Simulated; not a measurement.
# Al2S8P2, PBE: a self-consistent calculation at fixed positions

Program: an electronic-structure code (development build), plane waves with its own PAW datasets. The cell is a crystal's, with a point defect. It was generated, and needn't be a real material.

## Input

Lengths are in Å, energies in eV and positions fractional. Keys for the starting density, mixing and convergence are left out.

```yaml
crystal:
  lattice:
    - [5.434891, -0.063368, 0.030983]
    - [-0.064046, 5.578342, 0.021031]
    - [0.049981, 0.033568, 8.968692]
  atoms:
    - { symbol: Al, position: [0.477824, 0.012101, 0.46197] }
    - { symbol: S, position: [0.201438, 0.315578, 0.120935] }
    - { symbol: P, position: [0.778459, 0.758862, 0.088178] }
    - { symbol: S, position: [0.197006, 0.730563, 0.895382] }
    - { symbol: S, position: [0.78415, 0.237585, 0.900052] }
    - { symbol: Al, position: [0.020723, 0.955926, 0.015559] }
    - { symbol: S, position: [0.718735, 0.841305, 0.649115] }
    - { symbol: S, position: [0.252289, 0.220672, 0.623707] }
    - { symbol: S, position: [0.76415, 0.217899, 0.372621] }
    - { symbol: S, position: [0.250406, 0.839399, 0.344466] }
    - { symbol: S, position: [0.028961, 0.477292, 0.998429] }
    - { symbol: P, position: [0.995385, 0.001849, 0.542848] }
kpoints:
  mp_grid: { grid: [4, 3, 2], shift: [0.5, 0.0, 0.0] }
magnetization:
  spin_polarized: false
scf:
  occupations: { method: fermi_dirac }
  lower_state_search: "off"
hamiltonian:
  pseudopotentials: { kind: paw }
  xc: pbe
basis:
  ecutwfc: 420
```

## Result

- Free energy: -9796.6085 eV per cell, -816.3840 eV per atom (its zero depends on the PAW datasets)
- Energy extrapolated to zero smearing: -9796.5952 eV per cell
- Valence electrons: 64
- k-points at the start of the run: 12
- Spin: not polarised

Electrons near each atom are the smooth valence density's integral over a sphere (radii in Å: Al 1.40, S 1.32, P 1.39). The spheres may overlap, only waves up to 11 Å⁻¹ are summed, and the values aren't ionic charges.

| Atom | Electrons |
|---|---|
| Al 1 | 3.39 |
| S 2 | 5.95 |
| P 3 | 4.81 |
| S 4 | 5.90 |
| S 5 | 5.41 |
| Al 6 | 3.64 |
| S 7 | 5.52 |
| S 8 | 5.55 |
| S 9 | 5.41 |
| S 10 | 5.48 |
| S 11 | 6.73 |
| P 12 | 5.22 |

Long-wave Fourier components of the smooth valence density, as the integral over the cell of the density times exp(-iG·r), in electrons:

| h k l | d, Å | Re | Im |
|---|---|---|---|
| 0 0 1 | 8.968 | 3.71 | 0.51 |
| 0 1 0 | 5.577 | 7.58 | -2.11 |
| 1 0 0 | 5.434 | 12.0 | -1.68 |
| 0 1 1 | 4.752 | -13.1 | 2.98 |
| 0 1 -1 | 4.720 | -11.3 | 0.65 |
| 1 0 1 | 4.671 | 5.47 | -0.41 |
| 1 0 -1 | 4.624 | 9.35 | -1.01 |
| 0 0 2 | 4.484 | 10.4 | -0.09 |
| 1 -1 0 | 3.938 | -2.76 | 3.89 |
| 1 1 0 | 3.848 | -0.46 | 1.62 |
| 1 -1 1 | 3.609 | -5.54 | 4.56 |
| 1 -1 -1 | 3.602 | -3.40 | -0.95 |
| 1 1 1 | 3.553 | -4.46 | 0.83 |
| 1 1 -1 | 3.519 | -0.69 | 3.94 |

This state isn't known to be the ground state.
